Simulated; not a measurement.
# Au2Y2S, r2SCAN: a self-consistent calculation at fixed positions

Program: an electronic-structure code (development build), plane waves with its own PAW datasets. The cell is a known structure type with other elements put in, at an estimated volume. It was generated, and needn't be a real material.

## Input

Lengths are in Å, energies in eV and positions fractional. Keys for the starting density, mixing and convergence are left out.

```yaml
crystal:
  lattice:
    - [2.074091, 3.59243, 0.0]
    - [-2.074091, 3.59243, 0.0]
    - [0.0, 0.0, 7.159803]
  atoms:
    - { symbol: Au, position: [0.6667, 0.6666, 0.627] }
    - { symbol: Au, position: [0.3333, 0.3334, 0.373] }
    - { symbol: "Y", position: [0.6667, 0.6666, 0.2803] }
    - { symbol: "Y", position: [0.3333, 0.3334, 0.7197] }
    - { symbol: S, position: [0.0, 0.0, 0.0] }
kpoints:
  mp_grid: { grid: [5, 5, 3], shift: [0.0, 0.0, 0.5] }
magnetization:
  spin_polarized: false
scf:
  occupations: { method: fermi_dirac, width: 0.0464 }
  lower_state_search: "off"
hamiltonian:
  pseudopotentials: { kind: paw }
  xc: r2scan
basis:
  ecutwfc: 500
```

## Result

- Free energy: -34952.5634 eV per cell, -6990.5127 eV per atom (its zero depends on the PAW datasets)
- Energy extrapolated to zero smearing: -34952.5590 eV per cell
- Valence electrons: 66
- k-points at the start of the run: 24
- Spin: not polarised

Electrons near each atom are the smooth valence density's integral over a sphere (radii in Å: Au 1.40, Y 1.40, S 1.32). The spheres may overlap, only waves up to 11 Å⁻¹ are summed, and the values aren't ionic charges.

| Atom | Electrons |
|---|---|
| Au 1 | 18.44 |
| Au 2 | 18.44 |
| Y 3 | 9.42 |
| Y 4 | 9.42 |
| S 5 | 5.25 |

Long-wave Fourier components of the smooth valence density, as its integral over the cell times exp(-iG·r), in electrons:

| h k l | d, Å | Re | Im |
|---|---|---|---|
| 0 0 1 | 7.160 | -22.5 | 0.00 |
| 0 1 0 | 3.592 | -16.3 | 0.00 |
| 1 1 0 | 3.592 | -16.2 | 0.00 |
| 1 0 0 | 3.592 | -16.2 | 0.00 |
| 0 0 2 | 3.580 | -8.87 | 0.00 |
| 0 1 1 | 3.211 | 6.95 | 0.00 |
| 0 1 -1 | 3.211 | 18.5 | 0.00 |
| 1 1 1 | 3.211 | 18.5 | 0.00 |
| 1 1 -1 | 3.211 | 6.94 | 0.00 |
| 1 0 1 | 3.211 | 6.94 | 0.00 |
| 1 0 -1 | 3.211 | 18.5 | 0.00 |
| 0 1 2 | 2.536 | 20.4 | 0.00 |
| 0 1 -2 | 2.536 | -8.24 | 0.00 |
| 1 0 2 | 2.536 | 20.4 | 0.00 |

This state isn't known to be the ground state.
